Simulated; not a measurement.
# Nb2P8, PBE: a self-consistent calculation at fixed positions

Program: an electronic-structure code (development build), plane waves with its own PAW datasets. The cell is a known structure type with other elements put in, then strained and with its atoms displaced. It was generated, and needn't be a real material.

## Input

Lengths are in Å, energies in eV and positions fractional. Keys for the starting density, mixing and convergence are left out.

```yaml
crystal:
  lattice:
    - [5.371067, -0.006522, -0.001787]
    - [-0.006522, 5.392903, -0.000779]
    - [-0.001868, -0.000814, 5.621802]
  atoms:
    - { symbol: Nb, position: [0.991732, 0.01118, 0.206622] }
    - { symbol: Nb, position: [0.024015, 0.012718, 0.720215] }
    - { symbol: P, position: [0.126571, 0.347514, 0.986372] }
    - { symbol: P, position: [0.691501, 0.1249, 0.993474] }
    - { symbol: P, position: [0.839873, 0.658456, 0.007196] }
    - { symbol: P, position: [0.296728, 0.876539, 0.005332] }
    - { symbol: P, position: [0.872634, 0.327435, 0.494378] }
    - { symbol: P, position: [0.352359, 0.118125, 0.50973] }
    - { symbol: P, position: [0.135791, 0.688047, 0.504076] }
    - { symbol: P, position: [0.68339, 0.821364, 0.49141] }
kpoints:
  mp_grid: { grid: [4, 4, 3], shift: [0.0, 0.5, 0.0] }
magnetization:
  spin_polarized: false
scf:
  occupations: { method: fermi_dirac }
  lower_state_search: "off"
hamiltonian:
  pseudopotentials: { kind: paw }
  xc: pbe
basis:
  ecutwfc: 420
```

## Result

- Free energy: -15143.8712 eV per cell, -1514.3871 eV per atom (its zero depends on the PAW datasets)
- Energy extrapolated to zero smearing: -15143.7716 eV per cell
- Valence electrons: 66
- k-points at the start of the run: 24
- Spin: not polarised

Electrons near each atom are the smooth valence density's integral over a sphere (radii in Å: Nb 1.40, P 1.39). The spheres may overlap, only waves up to 11 Å⁻¹ are summed, and the values aren't ionic charges.

| Atom | Electrons |
|---|---|
| Nb 1 | 12.80 |
| Nb 2 | 12.72 |
| P 3 | 4.82 |
| P 4 | 5.00 |
| P 5 | 4.63 |
| P 6 | 5.06 |
| P 7 | 4.73 |
| P 8 | 4.73 |
| P 9 | 4.83 |
| P 10 | 4.57 |

Long-wave Fourier components of the smooth valence density, as its integral over the cell times exp(-iG·r), in electrons:

| h k l | d, Å | Re | Im |
|---|---|---|---|
| 0 0 1 | 5.622 | 0.92 | 0.37 |
| 0 1 0 | 5.393 | 23.2 | -0.58 |
| 1 0 0 | 5.371 | 24.1 | -0.40 |
| 0 1 -1 | 3.892 | 0.12 | -0.90 |
| 0 1 1 | 3.891 | 1.33 | -0.53 |
| 1 0 -1 | 3.885 | -0.83 | 0.34 |
| 1 0 1 | 3.882 | 3.60 | 0.55 |
| 1 -1 0 | 3.810 | 11.1 | -0.27 |
| 1 1 0 | 3.801 | 11.0 | -3.06 |
| 1 -1 -1 | 3.155 | -0.79 | 0.76 |
| 1 -1 1 | 3.154 | 1.88 | 0.99 |
| 1 1 -1 | 3.150 | -0.53 | 0.54 |
| 1 1 1 | 3.148 | 2.29 | 0.24 |
| 0 0 2 | 2.811 | 0.19 | -5.69 |

This state isn't known to be the ground state.
